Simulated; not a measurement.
# Bi2K6, PBE: a self-consistent calculation at fixed positions

Program: an electronic-structure code (development build), plane waves with its own PAW datasets. The cell matches entry 1010295 of the Crystallography Open Database, at 0.973 times its volume per atom.

## Input

Lengths are in Å, energies in eV and positions fractional. Keys for the starting density, mixing and convergence are left out.

```yaml
crystal:
  lattice:
    - [3.060961, 5.301735, 0.0]
    - [-3.060961, 5.301735, 0.0]
    - [0.0, 0.0, 10.833761]
  atoms:
    - { symbol: Bi, position: [0.3333, 0.3334, 0.25] }
    - { symbol: Bi, position: [0.6666, 0.6667, 0.75] }
    - { symbol: K, position: [0.0, 0.0, 0.25] }
    - { symbol: K, position: [0.0, 0.0, 0.75] }
    - { symbol: K, position: [0.3333, 0.3334, 0.583] }
    - { symbol: K, position: [0.6666, 0.6667, 0.083] }
    - { symbol: K, position: [0.3333, 0.3334, 0.917] }
    - { symbol: K, position: [0.6667, 0.6667, 0.417] }
kpoints:
  mp_grid: { grid: [4, 4, 2], shift: [0.0, 0.0, 0.0] }
magnetization:
  spin_polarized: false
scf:
  occupations: { method: cold, width: 0.0541 }
  lower_state_search: "off"
hamiltonian:
  pseudopotentials: { kind: paw }
  xc: pbe
basis:
  ecutwfc: 420
```

## Result

- Free energy: -34022.8371 eV per cell, -4252.8546 eV per atom (its zero depends on the PAW datasets)
- Energy extrapolated to zero smearing: -34022.8371 eV per cell
- Valence electrons: 84
- k-points at the start of the run: 20
- Spin: not polarised

Electrons near each atom are the smooth valence density's integral over a sphere (radii in Å: Bi 1.40, K 1.40). The spheres may overlap, only waves up to 11 Å⁻¹ are summed, and the values aren't ionic charges.

| Atom | Electrons |
|---|---|
| Bi 1 | 12.89 |
| Bi 2 | 12.89 |
| K 3 | 7.85 |
| K 4 | 7.85 |
| K 5 | 7.83 |
| K 6 | 7.83 |
| K 7 | 7.83 |
| K 8 | 7.83 |

Long-wave Fourier components of the smooth valence density, as its integral over the cell times exp(-iG·r), in electrons:

| h k l | d, Å | Re | Im |
|---|---|---|---|
| 0 0 2 | 5.417 | -24.8 | 0.00 |
| 0 1 0 | 5.302 | -12.3 | 0.01 |
| 1 0 0 | 5.302 | -12.3 | -0.01 |
| 1 1 0 | 5.302 | -12.3 | 0.00 |
| 0 1 1 | 4.762 | -8.36 | 0.00 |
| 0 1 -1 | 4.762 | 8.36 | 0.00 |
| 1 0 1 | 4.762 | -8.36 | -0.01 |
| 1 0 -1 | 4.762 | 8.36 | 0.00 |
| 1 1 1 | 4.762 | 8.37 | 0.00 |
| 1 1 -1 | 4.762 | -8.36 | 0.00 |
| 0 1 2 | 3.789 | -8.29 | 0.00 |
| 0 1 -2 | 3.789 | -8.29 | 0.00 |
| 1 0 2 | 3.789 | -8.29 | 0.00 |
| 1 0 -2 | 3.789 | -8.28 | 0.00 |

This state isn't known to be the ground state.
